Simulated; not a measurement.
# Ni2Ag4O4, r2SCAN: a self-consistent calculation at fixed positions

Program: an electronic-structure code (development build), plane waves with its own PAW datasets. The cell matches entry 1509683 of the Crystallography Open Database, at 1.020 times its volume per atom.

## Input

Lengths are in Å, energies in eV and positions fractional. Keys for the starting density, mixing and convergence are left out.

```yaml
crystal:
  lattice:
    - [1.4690584, 0.84816195, 8.06196181]
    - [-1.4690584, 0.84816195, 8.06196181]
    - [0.0, -3.39264778, 16.12392362]
  atoms:
    - { symbol: Ni, position: [0.0, 0.0, 0.0] }
    - { symbol: Ni, position: [0.0, 0.0, 0.5] }
    - { symbol: Ag, position: [0.21395, 0.21395, 0.106975] }
    - { symbol: Ag, position: [0.21395, 0.21395, 0.606975] }
    - { symbol: Ag, position: [0.78605, 0.78605, 0.393025] }
    - { symbol: Ag, position: [0.78605, 0.78605, 0.893025] }
    - { symbol: O, position: [0.37589, 0.37589, 0.187945] }
    - { symbol: O, position: [0.37589, 0.37589, 0.687945] }
    - { symbol: O, position: [0.62411, 0.62411, 0.312055] }
    - { symbol: O, position: [0.62411, 0.62411, 0.812055] }
kpoints:
  mp_grid: { grid: [7, 7, 4], shift: [0.0, 0.0, 0.0] }
magnetization:
  spin_polarized: true
scf:
  occupations: { method: cold, width: 0.0493 }
hamiltonian:
  pseudopotentials: { kind: paw }
  xc: r2scan
basis:
  ecutwfc: 500
```

## Result

- Free energy: -44376.2836 eV per cell, -4437.6284 eV per atom (its zero depends on the PAW datasets)
- Energy extrapolated to zero smearing: -44376.2836 eV per cell
- Valence electrons: 136
- k-points at the start of the run: 60
- Spin: collinear
- Total spin moment of the cell: about 2.2 μB

Electrons near each atom are the smooth valence density's integral over a sphere (radii in Å: Ni 1.38, Ag 1.40, O 0.95). The spheres may overlap, only waves up to 11 Å⁻¹ are summed, and the values aren't ionic charges. The spin moments are the program's own, from other spheres that don't overlap.

| Atom | Electrons | Spin moment, μB |
|---|---|---|
| Ni 1 | 18.17 | 1.06 |
| Ni 2 | 18.17 | 1.06 |
| Ag 3 | 18.01 | 0.00 |
| Ag 4 | 18.01 | 0.00 |
| Ag 5 | 18.01 | 0.00 |
| Ag 6 | 18.01 | 0.00 |
| O 7 | 5.64 | -0.02 |
| O 8 | 5.64 | -0.02 |
| O 9 | 5.64 | -0.02 |
| O 10 | 5.64 | -0.02 |

Long-wave Fourier components of the smooth valence density, as its integral over the cell times exp(-iG·r), in electrons:

| h k l | d, Å | Re | Im |
|---|---|---|---|
| 1 1 2 | 8.062 | 5.54 | 0.00 |
| 2 2 4 | 4.031 | 17.1 | 0.00 |
| 3 3 6 | 2.687 | 54.4 | 0.00 |
| 0 0 2 | 2.530 | 23.4 | 0.00 |
| 0 1 0 | 2.530 | 23.4 | 0.00 |
| 1 0 0 | 2.530 | 23.4 | 0.00 |
| 1 1 0 | 2.490 | -14.3 | 0.00 |
| 0 1 2 | 2.490 | -14.3 | 0.00 |
| 1 0 2 | 2.490 | -14.3 | 0.00 |
| 1 1 4 | 2.345 | 34.0 | 0.00 |
| 1 2 2 | 2.345 | 34.0 | 0.00 |
| 2 1 2 | 2.345 | 34.0 | 0.00 |
| 2 2 2 | 2.252 | 68.4 | 0.00 |
| 1 2 4 | 2.252 | 68.4 | 0.00 |

This state isn't known to be the ground state.
